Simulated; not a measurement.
# PBO4, r2SCAN: a self-consistent calculation at fixed positions

Program: an electronic-structure code (development build), plane waves with its own PAW datasets. The cell is a known structure type with other elements put in, at an estimated volume, with no exact symmetry. It was generated, and needn't be a real material.

## Input

Lengths are in Å, energies in eV and positions fractional. Keys for the starting density, mixing and convergence are left out.

```yaml
crystal:
  lattice:
    - [0.07964211, 4.21525795, -0.01795668]
    - [4.22219926, 0.07964211, -0.02302278]
    - [2.16856483, 2.16121218, -3.2819574]
  atoms:
    - { symbol: P, position: [0.002732, 0.011353, 0.982636] }
    - { symbol: B, position: [0.763192, 0.259063, 0.500702] }
    - { symbol: O, position: [0.388628, 0.282551, 0.743489] }
    - { symbol: O, position: [0.703297, 0.120556, 0.266947] }
    - { symbol: O, position: [0.858948, 0.000576, 0.728701] }
    - { symbol: O, position: [0.022701, 0.607776, 0.260814] }
kpoints:
  mp_grid: { grid: [5, 5, 6], shift: [0.0, 0.5, 0.5] }
magnetization:
  spin_polarized: false
scf:
  occupations: { method: fermi_dirac }
  lower_state_search: "off"
hamiltonian:
  pseudopotentials: { kind: paw }
  xc: r2scan
total_charge: 2
basis:
  ecutwfc: 500
```

## Result

- Free energy: -3199.3387 eV per cell, -533.2231 eV per atom (its zero depends on the PAW datasets)
- Energy extrapolated to zero smearing: -3199.2268 eV per cell
- Valence electrons: 30
- k-points at the start of the run: 75
- Spin: not polarised

Electrons near each atom are the smooth valence density's integral over a sphere (radii in Å: P 1.39, B 1.15, O 0.95). The spheres may overlap, only waves up to 11 Å⁻¹ are summed, and the values aren't ionic charges.

| Atom | Electrons |
|---|---|
| P 1 | 9.11 |
| B 2 | 5.72 |
| O 3 | 5.84 |
| O 4 | 5.71 |
| O 5 | 5.96 |
| O 6 | 5.84 |

Long-wave Fourier components of the smooth valence density, as its integral over the cell times exp(-iG·r), in electrons:

| h k l | d, Å | Re | Im |
|---|---|---|---|
| 0 1 1 | 3.560 | 5.73 | 5.82 |
| 1 0 1 | 3.552 | 4.55 | -5.98 |
| 0 1 0 | 3.526 | 5.34 | -6.41 |
| 1 0 0 | 3.526 | 4.71 | 5.78 |
| 0 0 1 | 3.261 | -1.15 | 0.22 |
| 1 1 1 | 3.039 | -0.10 | 0.68 |
| 1 -1 0 | 2.927 | -1.00 | 0.74 |
| 1 1 2 | 2.239 | 1.55 | -11.6 |
| 1 1 0 | 2.208 | 0.92 | 10.9 |
| 1 -1 -1 | 2.180 | 1.93 | -10.8 |
| 1 -1 1 | 2.176 | 0.70 | 10.2 |
| 0 2 1 | 2.110 | -6.76 | -0.23 |
| 2 0 1 | 2.107 | -7.69 | -0.94 |
| 0 1 2 | 1.941 | -1.91 | 1.94 |

This state isn't known to be the ground state.
